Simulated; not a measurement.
# Bi2YIO4, Hartree-Fock: a self-consistent calculation at fixed positions

Program: an electronic-structure code (development build), plane waves with its own PAW datasets. The cell matches entry 1526549 of the Crystallography Open Database, at 0.978 times its volume per atom.

## Input

Lengths are in Å, energies in eV and positions fractional. Keys for the starting density, mixing and convergence are left out.

```yaml
crystal:
  lattice:
    - [3.869272, 0.0, 0.0]
    - [0.0, 3.869272, 0.0]
    - [0.0, 0.0, 9.482332]
  atoms:
    - { symbol: Bi, position: [0.5, 0.5, 0.7414] }
    - { symbol: Bi, position: [0.5, 0.5, 0.2586] }
    - { symbol: "Y", position: [0.0, 0.0, 0.0] }
    - { symbol: I, position: [0.0, 0.0, 0.5] }
    - { symbol: O, position: [0.5, 0.0, 0.858] }
    - { symbol: O, position: [0.0, 0.5, 0.858] }
    - { symbol: O, position: [0.5, 0.0, 0.142] }
    - { symbol: O, position: [0.0, 0.5, 0.142] }
kpoints:
  mp_grid: { grid: [3, 3, 1], shift: [0, 0, 0] }
magnetization:
  spin_polarized: false
scf:
  occupations: { method: fermi_dirac }
hamiltonian:
  pseudopotentials: { kind: paw }
  xc: hf
basis:
  ecutwfc: 420
```

## Result

The hybrid ran on the mesh above. Its free energy and density were then corrected to a 5×5×2 mesh, by adding the change that a PBE run showed between the two meshes.

- Free energy: -38018.5984 eV per cell, -4752.3248 eV per atom (its zero depends on the PAW datasets)
- Valence electrons: 82
- k-points at the start of the run: 3
- Spin: not polarised

Electrons near each atom are the smooth valence density's integral over a sphere (radii in Å: Bi 1.40, Y 1.40, I 1.40, O 0.95). The spheres may overlap, only waves up to 11 Å⁻¹ are summed, and the values aren't ionic charges.

| Atom | Electrons |
|---|---|
| Bi 1 | 12.58 |
| Bi 2 | 12.58 |
| Y 3 | 8.77 |
| I 4 | 15.22 |
| O 5 | 5.87 |
| O 6 | 5.87 |
| O 7 | 5.87 |
| O 8 | 5.87 |

Long-wave Fourier components of the smooth valence density, as the integral over the cell of the density times exp(-iG·r), in electrons:

| h k l | d, Å | Re | Im |
|---|---|---|---|
| 0 0 1 | 9.482 | 7.20 | 0.00 |
| 0 0 2 | 4.741 | -5.24 | 0.00 |
| 0 1 0 | 3.869 | -0.44 | 0.00 |
| 1 0 0 | 3.869 | -0.44 | 0.00 |
| 0 1 1 | 3.583 | -4.24 | 0.00 |
| 0 1 -1 | 3.583 | -4.24 | 0.00 |
| 1 0 1 | 3.583 | -4.24 | 0.00 |
| 1 0 -1 | 3.583 | -4.24 | 0.00 |
| 0 0 3 | 3.161 | -19.4 | 0.00 |
| 0 1 2 | 2.998 | 30.9 | 0.00 |
| 0 1 -2 | 2.998 | 30.9 | 0.00 |
| 1 0 2 | 2.998 | 30.9 | 0.00 |
| 1 0 -2 | 2.998 | 30.9 | 0.00 |
| 1 1 0 | 2.736 | 10.6 | 0.00 |

This state isn't known to be the ground state.
